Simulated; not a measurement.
# Rh4P2S8Pd2, r2SCAN: a self-consistent calculation at fixed positions

Program: an electronic-structure code (development build), plane waves with its own PAW datasets. The cell is a known structure type with other elements put in, at an estimated volume. It was generated, and needn't be a real material.

## Input

Lengths are in Å, energies in eV and positions fractional. Keys for the starting density, mixing and convergence are left out.

```yaml
crystal:
  lattice:
    - [5.796684, 0.0, 0.0]
    - [0.0, 6.001892, 0.0]
    - [-0.395035, 0.0, 8.407824]
  atoms:
    - { symbol: Rh, position: [0.457, 0.25, 0.8346] }
    - { symbol: Rh, position: [0.543, 0.75, 0.1654] }
    - { symbol: P, position: [0.2669, 0.25, 0.2804] }
    - { symbol: P, position: [0.7331, 0.75, 0.7196] }
    - { symbol: S, position: [0.307, 0.25, 0.4939] }
    - { symbol: S, position: [0.693, 0.75, 0.5061] }
    - { symbol: S, position: [0.9061, 0.0054, 0.7622] }
    - { symbol: S, position: [0.0939, 0.5054, 0.2378] }
    - { symbol: S, position: [0.0939, 0.9946, 0.2378] }
    - { symbol: S, position: [0.9061, 0.4946, 0.7622] }
    - { symbol: Pd, position: [0.0, 0.5, 0.0] }
    - { symbol: Pd, position: [0.0, 0.0, 0.0] }
    - { symbol: Rh, position: [0.7959, 0.25, 0.4641] }
    - { symbol: Rh, position: [0.2041, 0.75, 0.5359] }
    - { symbol: S, position: [0.528, 0.25, 0.1738] }
    - { symbol: S, position: [0.472, 0.75, 0.8262] }
kpoints:
  mp_grid: { grid: [3, 3, 2], shift: [0.0, 0.5, 0.5] }
magnetization:
  spin_polarized: false
scf:
  occupations: { method: cold, width: 0.1907 }
  lower_state_search: "off"
hamiltonian:
  pseudopotentials: { kind: paw }
  xc: r2scan
basis:
  ecutwfc: 500
```

## Result

- Free energy: -48382.6182 eV per cell, -3023.9136 eV per atom (its zero depends on the PAW datasets)
- Energy extrapolated to zero smearing: -48382.6357 eV per cell
- Valence electrons: 162
- k-points at the start of the run: 6
- Spin: not polarised

Electrons near each atom are the smooth valence density's integral over a sphere (radii in Å: Rh 1.40, P 1.39, S 1.32, Pd 1.40). The spheres may overlap, only waves up to 11 Å⁻¹ are summed, and the values aren't ionic charges.

| Atom | Electrons |
|---|---|
| Rh 1 | 15.72 |
| Rh 2 | 15.72 |
| P 3 | 7.36 |
| P 4 | 7.36 |
| S 5 | 5.71 |
| S 6 | 5.71 |
| S 7 | 6.06 |
| S 8 | 6.06 |
| S 9 | 6.06 |
| S 10 | 6.06 |
| Pd 11 | 17.84 |
| Pd 12 | 17.84 |
| Rh 13 | 15.74 |
| Rh 14 | 15.74 |
| S 15 | 5.71 |
| S 16 | 5.71 |

Long-wave Fourier components of the smooth valence density, as its integral over the cell times exp(-iG·r), in electrons:

| h k l | d, Å | Re | Im |
|---|---|---|---|
| 0 0 1 | 8.408 | 13.2 | 0.00 |
| 1 0 0 | 5.790 | 13.8 | 0.00 |
| 0 1 1 | 4.885 | 3.93 | 0.00 |
| 0 1 -1 | 4.885 | -3.93 | 0.00 |
| 1 0 -1 | 4.877 | 11.5 | 0.00 |
| 1 0 1 | 4.668 | 6.47 | 0.00 |
| 0 0 2 | 4.204 | 22.0 | 0.00 |
| 1 1 0 | 4.167 | 6.95 | 0.00 |
| 1 -1 0 | 4.167 | -6.95 | 0.00 |
| 1 1 -1 | 3.785 | -3.38 | 0.00 |
| 1 -1 -1 | 3.785 | 3.38 | 0.00 |
| 1 1 1 | 3.684 | -33.7 | 0.00 |
| 1 -1 1 | 3.684 | 33.7 | 0.00 |
| 1 0 -2 | 3.480 | 36.8 | 0.00 |

This state isn't known to be the ground state.
